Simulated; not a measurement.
# Ba3MgTa2O9, r2SCAN: a self-consistent calculation at fixed positions

Program: an electronic-structure code (development build), plane waves with its own PAW datasets. The cell is strained, with displaced atoms. It was generated, and needn't be a real material.

## Input

Lengths are in Å, energies in eV and positions fractional. Keys for the starting density, mixing and convergence are left out.

```yaml
crystal:
  lattice:
    - [5.954425, -0.035028, 0.003781]
    - [-3.007543, 5.110878, -0.056232]
    - [0.004645, -0.077093, 7.21923]
  atoms:
    - { symbol: Ba, position: [0.306047, 0.635588, 0.658729] }
    - { symbol: Ba, position: [0.682333, 0.344975, 0.32924] }
    - { symbol: Ba, position: [0.993803, 0.9691, 0.981619] }
    - { symbol: Mg, position: [0.023505, 0.001188, 0.500687] }
    - { symbol: Ta, position: [0.340324, 0.660994, 0.156814] }
    - { symbol: Ta, position: [0.655611, 0.30807, 0.819729] }
    - { symbol: O, position: [0.50221, 0.993458, 0.007858] }
    - { symbol: O, position: [0.004114, 0.50145, 0.005441] }
    - { symbol: O, position: [0.527184, 0.514067, 0.988753] }
    - { symbol: O, position: [0.180273, 0.340195, 0.32015] }
    - { symbol: O, position: [0.661388, 0.843682, 0.338012] }
    - { symbol: O, position: [0.190644, 0.809019, 0.320049] }
    - { symbol: O, position: [0.367611, 0.179595, 0.652864] }
    - { symbol: O, position: [0.798027, 0.625948, 0.65743] }
    - { symbol: O, position: [0.839149, 0.180317, 0.667027] }
kpoints:
  mp_grid: { grid: [4, 4, 3], shift: [0.5, 0.5, 0.0] }
magnetization:
  spin_polarized: false
scf:
  occupations: { method: fermi_dirac }
  lower_state_search: "off"
hamiltonian:
  pseudopotentials: { kind: paw }
  xc: r2scan
basis:
  ecutwfc: 500
```

## Result

- Free energy: -44850.1828 eV per cell, -2990.0122 eV per atom (its zero depends on the PAW datasets)
- Energy extrapolated to zero smearing: -44850.1828 eV per cell
- Valence electrons: 120
- k-points at the start of the run: 24
- Spin: not polarised

Electrons near each atom are the smooth valence density's integral over a sphere (radii in Å: Ba 1.40, Mg 1.40, Ta 1.40, O 0.95). The spheres may overlap, only waves up to 11 Å⁻¹ are summed, and the values aren't ionic charges.

| Atom | Electrons |
|---|---|
| Ba 1 | 7.36 |
| Ba 2 | 7.36 |
| Ba 3 | 7.36 |
| Mg 4 | 9.19 |
| Ta 5 | 11.62 |
| Ta 6 | 11.63 |
| O 7 | 5.77 |
| O 8 | 5.75 |
| O 9 | 5.75 |
| O 10 | 5.70 |
| O 11 | 5.67 |
| O 12 | 5.75 |
| O 13 | 5.78 |
| O 14 | 5.71 |
| O 15 | 5.74 |

Long-wave Fourier components of the smooth valence density, as its integral over the cell times exp(-iG·r), in electrons:

| h k l | d, Å | Re | Im |
|---|---|---|---|
| 0 0 1 | 7.218 | 1.33 | 0.42 |
| 1 -1 0 | 5.167 | -4.10 | -0.60 |
| 1 0 0 | 5.114 | -3.80 | 0.07 |
| 0 1 0 | 5.092 | -4.31 | -0.28 |
| 1 -1 1 | 4.225 | 2.91 | 2.08 |
| 0 1 -1 | 4.203 | -24.7 | 3.06 |
| 1 0 -1 | 4.192 | 3.17 | 0.89 |
| 1 -1 -1 | 4.178 | -24.9 | 0.66 |
| 1 0 1 | 4.154 | -24.5 | 0.34 |
| 0 1 1 | 4.120 | 4.90 | 2.75 |
| 0 0 2 | 3.609 | -0.35 | -1.97 |
| 2 -1 0 | 2.977 | 16.5 | 0.99 |
| 1 -1 2 | 2.975 | 16.1 | 0.03 |
| 0 1 -2 | 2.975 | 3.70 | 0.83 |

This state isn't known to be the ground state.
